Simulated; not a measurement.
# Ce4O4Hg2Se4, r2SCAN: a self-consistent calculation at fixed positions

Program: an electronic-structure code (development build), plane waves with its own PAW datasets. The cell is a known structure type with other elements put in, at an estimated volume. It was generated, and needn't be a real material.

## Input

Lengths are in Å, energies in eV and positions fractional. Keys for the starting density, mixing and convergence are left out.

```yaml
crystal:
  lattice:
    - [4.054288, 0.0, 0.0]
    - [0.0, 4.054288, 0.0]
    - [0.0, 0.0, 18.651263]
  atoms:
    - { symbol: Ce, position: [0.5, 0.0, 0.18464] }
    - { symbol: Ce, position: [0.5, 0.0, 0.68464] }
    - { symbol: Ce, position: [0.0, 0.5, 0.31536] }
    - { symbol: Ce, position: [0.0, 0.5, 0.81536] }
    - { symbol: O, position: [0.0, 0.0, 0.24891] }
    - { symbol: O, position: [0.5, 0.5, 0.74891] }
    - { symbol: O, position: [0.5, 0.5, 0.25109] }
    - { symbol: O, position: [0.0, 0.0, 0.75109] }
    - { symbol: Hg, position: [0.0, 0.0, 0.0] }
    - { symbol: Hg, position: [0.5, 0.5, 0.5] }
    - { symbol: Se, position: [0.0, 0.5, 0.59314] }
    - { symbol: Se, position: [0.0, 0.5, 0.09314] }
    - { symbol: Se, position: [0.5, 0.0, 0.90686] }
    - { symbol: Se, position: [0.5, 0.0, 0.40686] }
kpoints:
  mp_grid: { grid: [5, 5, 1], shift: [0.5, 0.5, 0.0] }
magnetization:
  spin_polarized: false
scf:
  occupations: { method: fermi_dirac }
  lower_state_search: standard
hamiltonian:
  pseudopotentials: { kind: paw }
  xc: r2scan
basis:
  ecutwfc: 500
```

## Result

- Free energy: -78223.8283 eV per cell, -5587.4163 eV per atom (its zero depends on the PAW datasets)
- Energy extrapolated to zero smearing: -78223.3474 eV per cell
- Valence electrons: 176
- k-points at the start of the run: 6
- Spin: not polarised

Electrons near each atom are the smooth valence density's integral over a sphere (radii in Å: Ce 1.40, O 0.95, Hg 1.40, Se 1.40). The spheres may overlap, only waves up to 11 Å⁻¹ are summed, and the values aren't ionic charges.

| Atom | Electrons |
|---|---|
| Ce 1 | 9.30 |
| Ce 2 | 9.30 |
| Ce 3 | 9.30 |
| Ce 4 | 9.30 |
| O 5 | 5.73 |
| O 6 | 5.73 |
| O 7 | 5.73 |
| O 8 | 5.73 |
| Hg 9 | 18.61 |
| Hg 10 | 18.61 |
| Se 11 | 15.06 |
| Se 12 | 15.06 |
| Se 13 | 15.06 |
| Se 14 | 15.06 |

Long-wave Fourier components of the smooth valence density, as its integral over the cell times exp(-iG·r), in electrons:

| h k l | d, Å | Re | Im |
|---|---|---|---|
| 0 0 2 | 9.326 | 9.29 | 0.00 |
| 0 0 4 | 4.663 | 14.4 | 0.00 |
| 0 1 1 | 3.962 | 30.0 | 0.00 |
| 0 1 -1 | 3.962 | 30.0 | 0.00 |
| 1 0 1 | 3.962 | 30.0 | 0.00 |
| 1 0 -1 | 3.962 | 30.0 | 0.00 |
| 0 1 2 | 3.718 | 0.00 | 27.6 |
| 0 1 -2 | 3.718 | 0.00 | -27.6 |
| 1 0 2 | 3.718 | 0.00 | -27.6 |
| 1 0 -2 | 3.718 | 0.00 | 27.6 |
| 0 1 3 | 3.396 | 27.0 | 0.00 |
| 0 1 -3 | 3.396 | 27.0 | 0.00 |
| 1 0 3 | 3.396 | 27.0 | 0.00 |
| 1 0 -3 | 3.396 | 27.0 | 0.00 |

This state isn't known to be the ground state.
